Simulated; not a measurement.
# Ho3Ta, HSE06: a self-consistent calculation at fixed positions

Program: an electronic-structure code (development build), plane waves with its own PAW datasets. The cell is a known structure type with other elements put in, at an estimated volume. It was generated, and needn't be a real material.

## Input

Lengths are in Å, energies in eV and positions fractional. Keys for the starting density, mixing and convergence are left out.

```yaml
crystal:
  lattice:
    - [4.60266543, 0.0, 0.0]
    - [0.0, 4.60266543, 0.0]
    - [0.0, 0.0, 4.60266543]
  atoms:
    - { symbol: Ho, position: [0.0, 0.5, 0.5] }
    - { symbol: Ho, position: [0.5, 0.0, 0.5] }
    - { symbol: Ho, position: [0.5, 0.5, 0.0] }
    - { symbol: Ta, position: [0.0, 0.0, 0.0] }
kpoints:
  mp_grid: { grid: [2, 2, 2], shift: [0, 0, 0] }
magnetization:
  spin_polarized: false
scf:
  occupations: { method: fermi_dirac, width: 0.1461 }
hamiltonian:
  pseudopotentials: { kind: paw }
  xc: hse06
basis:
  ecutwfc: 420
```

## Result

The hybrid ran on the mesh above. Its free energy and density were then corrected to a 4×4×4 mesh, by adding the change that a PBE run showed between the two meshes.

- Free energy: -43874.6651 eV per cell, -10968.6663 eV per atom (its zero depends on the PAW datasets)
- Valence electrons: 76
- Spin: not polarised

Electrons near each atom are the smooth valence density's integral over a sphere (radii in Å: Ho 1.40, Ta 1.40). The spheres may overlap, only waves up to 11 Å⁻¹ are summed, and the values aren't ionic charges.

| Atom | Electrons |
|---|---|
| Ho 1 | 19.01 |
| Ho 2 | 19.01 |
| Ho 3 | 19.01 |
| Ta 4 | 11.08 |

Long-wave Fourier components of the smooth valence density, as its integral over the cell times exp(-iG·r), in electrons:

| h k l | d, Å | Re | Im |
|---|---|---|---|
| 0 0 1 | 4.603 | -7.35 | 0.00 |
| 0 1 0 | 4.603 | -7.35 | 0.00 |
| 1 0 0 | 4.603 | -7.35 | 0.00 |
| 0 1 1 | 3.255 | -7.09 | 0.00 |
| 0 1 -1 | 3.255 | -7.11 | 0.00 |
| 1 0 1 | 3.255 | -7.09 | 0.00 |
| 1 0 -1 | 3.255 | -7.11 | 0.00 |
| 1 1 0 | 3.255 | -7.09 | 0.00 |
| 1 -1 0 | 3.255 | -7.11 | 0.00 |
| 1 1 1 | 2.657 | 42.5 | 0.00 |
| 1 1 -1 | 2.657 | 42.4 | 0.00 |
| 1 -1 1 | 2.657 | 42.4 | 0.00 |
| 1 -1 -1 | 2.657 | 42.4 | 0.00 |
| 0 0 2 | 2.301 | 36.8 | 0.00 |

A later search on this cell and these settings reached a lower state, so the state above isn't the ground state.
